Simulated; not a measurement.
# CuP, r2SCAN: a self-consistent calculation at fixed positions

Program: an electronic-structure code (development build), plane waves with its own PAW datasets. The cell is a known structure type with other elements put in, at an estimated volume. It was generated, and needn't be a real material.

## Input

Lengths are in Å, energies in eV and positions fractional. Keys for the starting density, mixing and convergence are left out.

```yaml
crystal:
  lattice:
    - [0.0, 2.44953219, 2.44953219]
    - [2.44953219, 0.0, 2.44953219]
    - [2.44953219, 2.44953219, 0.0]
  atoms:
    - { symbol: Cu, position: [0.0, 0.0, 0.0], spin: 2.0 }
    - { symbol: P, position: [0.5, 0.5, 0.5] }
kpoints:
  mp_grid: { grid: [6, 6, 6], shift: [0.0, 0.0, 0.0] }
magnetization:
  spin_polarized: true
scf:
  occupations: { method: fermi_dirac }
hamiltonian:
  pseudopotentials: { kind: paw }
  xc: r2scan
basis:
  ecutwfc: 500
```

## Result

- Free energy: -7389.9726 eV per cell, -3694.9863 eV per atom (its zero depends on the PAW datasets)
- Energy extrapolated to zero smearing: -7389.9555 eV per cell
- Valence electrons: 24
- k-points at the start of the run: 16
- Spin: collinear, with every site's spin moment under 0.01 μB

Electrons near each atom are the smooth valence density's integral over a sphere (radii in Å: Cu 1.40, P 1.39). The spheres may overlap, only waves up to 11 Å⁻¹ are summed, and the values aren't ionic charges.

| Atom | Electrons |
|---|---|
| Cu 1 | 18.66 |
| P 2 | 4.59 |

Long-wave Fourier components of the smooth valence density, as its integral over the cell times exp(-iG·r), in electrons:

| h k l | d, Å | Re | Im |
|---|---|---|---|
| 0 0 1 | 2.829 | 12.6 | 0.00 |
| 0 1 0 | 2.829 | 12.6 | 0.00 |
| 1 0 0 | 2.829 | 12.6 | 0.00 |
| 1 1 1 | 2.829 | 12.6 | 0.00 |
| 0 1 1 | 2.450 | 14.0 | 0.00 |
| 1 0 1 | 2.450 | 14.0 | 0.00 |
| 1 1 0 | 2.450 | 14.0 | 0.00 |
| 0 1 -1 | 1.732 | 10.0 | 0.00 |
| 1 0 -1 | 1.732 | 10.0 | 0.00 |
| 1 1 2 | 1.732 | 10.0 | 0.00 |
| 1 2 1 | 1.732 | 10.0 | 0.00 |
| 1 -1 0 | 1.732 | 10.0 | 0.00 |
| 2 1 1 | 1.732 | 10.0 | 0.00 |
| 0 1 2 | 1.477 | 8.64 | 0.00 |

This state isn't known to be the ground state.
